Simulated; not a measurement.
# EuPd3Si, a composed functional: a self-consistent calculation at fixed positions

Program: an electronic-structure code (development build), plane waves with its own PAW datasets. The cell is a known structure type with other elements put in, then strained and with its atoms displaced. It was generated, and needn't be a real material.

## Input

Lengths are in Å, energies in eV and positions fractional. Keys for the starting density, mixing and convergence are left out.

```yaml
crystal:
  lattice:
    - [4.458966, -0.000976, 0.00493]
    - [-0.000976, 4.450433, -0.005854]
    - [0.00493, -0.005854, 4.446156]
  atoms:
    - { symbol: Eu, position: [0.00111, 0.00374, 0.993177] }
    - { symbol: Pd, position: [0.994629, 0.489899, 0.491655] }
    - { symbol: Pd, position: [0.512438, 0.9798, 0.488207] }
    - { symbol: Pd, position: [0.544923, 0.505781, 0.992431] }
    - { symbol: Si, position: [0.509944, 0.510169, 0.471426] }
kpoints:
  mp_grid: { grid: [4, 4, 4], shift: [0.5, 0.0, 0.0] }
magnetization:
  spin_polarized: false
scf:
  occupations: { method: fermi_dirac }
  lower_state_search: "off"
hamiltonian:
  pseudopotentials: { kind: paw }
  xc:
    exchange: { pbe: { weight: 1.0, kappa: 0.898, mu: 0.1923 } }
    correlation: pbe
basis:
  ecutwfc: 420
```

## Result

- Free energy: -30224.2659 eV per cell, -6044.8532 eV per atom (its zero depends on the PAW datasets)
- Energy extrapolated to zero smearing: -30223.7829 eV per cell
- Valence electrons: 75
- k-points at the start of the run: 32
- Spin: not polarised

Electrons near each atom are the smooth valence density's integral over a sphere (radii in Å: Eu 1.40, Pd 1.40, Si 1.40). The spheres may overlap, only waves up to 11 Å⁻¹ are summed, and the values aren't ionic charges.

| Atom | Electrons |
|---|---|
| Eu 1 | 14.68 |
| Pd 2 | 17.57 |
| Pd 3 | 17.59 |
| Pd 4 | 17.59 |
| Si 5 | 5.01 |

Long-wave Fourier components of the smooth valence density, as its integral over the cell times exp(-iG·r), in electrons:

| h k l | d, Å | Re | Im |
|---|---|---|---|
| 1 0 0 | 4.459 | -3.65 | 5.79 |
| 0 1 0 | 4.450 | -4.34 | 1.32 |
| 0 0 1 | 4.446 | -4.19 | -1.04 |
| 1 0 1 | 3.152 | -0.50 | 2.26 |
| 1 -1 0 | 3.151 | -0.97 | 0.07 |
| 0 1 -1 | 3.150 | -0.88 | -0.51 |
| 1 1 0 | 3.149 | -1.42 | -6.06 |
| 1 0 -1 | 3.145 | -0.41 | 1.50 |
| 0 1 1 | 3.141 | -0.72 | -0.82 |
| 1 -1 1 | 2.575 | 37.7 | -2.75 |
| 1 1 -1 | 2.570 | 37.3 | -3.76 |
| 1 1 1 | 2.570 | 37.4 | 0.14 |
| 1 -1 -1 | 2.567 | 37.0 | -6.63 |
| 2 0 0 | 2.229 | 31.5 | -5.48 |

This state isn't known to be the ground state.
